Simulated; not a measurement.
# B6SiLuTl3, a composed functional: a self-consistent calculation at fixed positions

Program: an electronic-structure code (development build), plane waves with its own PAW datasets. The cell is a stack of two films. It was generated, and needn't be a real material.

## Input

Lengths are in Å, energies in eV and positions fractional. Keys for the starting density, mixing and convergence are left out.

```yaml
crystal:
  lattice:
    - [4.403709, 0.01126, 0.012906]
    - [0.01126, 4.383829, -0.00415]
    - [0.028022, -0.00901, 9.523941]
  atoms:
    - { symbol: B, position: [0.00702, 0.756001, 0.333751] }
    - { symbol: B, position: [0.305218, 0.435384, 0.331458] }
    - { symbol: B, position: [0.591961, 0.750526, 0.336404] }
    - { symbol: B, position: [0.30736, 0.03676, 0.326196] }
    - { symbol: B, position: [0.309718, 0.762822, 0.216008] }
    - { symbol: B, position: [0.282009, 0.738631, 0.053434] }
    - { symbol: Si, position: [0.807028, 0.234076, 0.135026] }
    - { symbol: Lu, position: [0.898913, 0.561318, 0.835615] }
    - { symbol: Tl, position: [0.914217, 0.06989, 0.554404] }
    - { symbol: Tl, position: [0.427369, 0.559869, 0.556761] }
    - { symbol: Tl, position: [0.388394, 0.048453, 0.834003] }
kpoints:
  mp_grid: { grid: [4, 4, 2], shift: [0.0, 0.5, 0.5] }
magnetization:
  spin_polarized: false
scf:
  occupations: { method: fermi_dirac }
  lower_state_search: "off"
hamiltonian:
  pseudopotentials: { kind: paw }
  xc: { exchange: r2scan, correlation: pbe }
basis:
  ecutwfc: 500
```

## Result

- Free energy: -50682.8359 eV per cell, -4607.5305 eV per atom (its zero depends on the PAW datasets)
- Energy extrapolated to zero smearing: -50682.7670 eV per cell
- Valence electrons: 86
- k-points at the start of the run: 16
- Spin: not polarised

Electrons near each atom are the smooth valence density's integral over a sphere (radii in Å: B 1.15, Si 1.40, Lu 1.40, Tl 1.40). The spheres may overlap, only waves up to 11 Å⁻¹ are summed, and the values aren't ionic charges.

| Atom | Electrons |
|---|---|
| B 1 | 3.04 |
| B 2 | 3.10 |
| B 3 | 3.20 |
| B 4 | 3.33 |
| B 5 | 3.82 |
| B 6 | 2.65 |
| Si 7 | 2.57 |
| Lu 8 | 22.74 |
| Tl 9 | 11.33 |
| Tl 10 | 11.47 |
| Tl 11 | 11.42 |

Long-wave Fourier components of the smooth valence density, as its integral over the cell times exp(-iG·r), in electrons:

| h k l | d, Å | Re | Im |
|---|---|---|---|
| 0 0 1 | 9.524 | -4.33 | 23.2 |
| 0 0 2 | 4.762 | -4.90 | 17.4 |
| 1 0 0 | 4.404 | 7.22 | 1.70 |
| 0 1 0 | 4.384 | -9.67 | 9.24 |
| 1 0 1 | 4.006 | -3.29 | 11.4 |
| 1 0 -1 | 3.988 | 14.1 | -6.15 |
| 0 1 -1 | 3.985 | -4.54 | 11.5 |
| 0 1 1 | 3.979 | -5.30 | -6.32 |
| 1 0 2 | 3.243 | -6.85 | 6.49 |
| 0 1 -2 | 3.228 | 9.40 | 4.51 |
| 1 0 -2 | 3.224 | 0.23 | -8.22 |
| 0 1 2 | 3.222 | -1.70 | -11.5 |
| 0 0 3 | 3.175 | -27.2 | 13.1 |
| 1 1 0 | 3.115 | -7.05 | -6.41 |

This state isn't known to be the ground state.
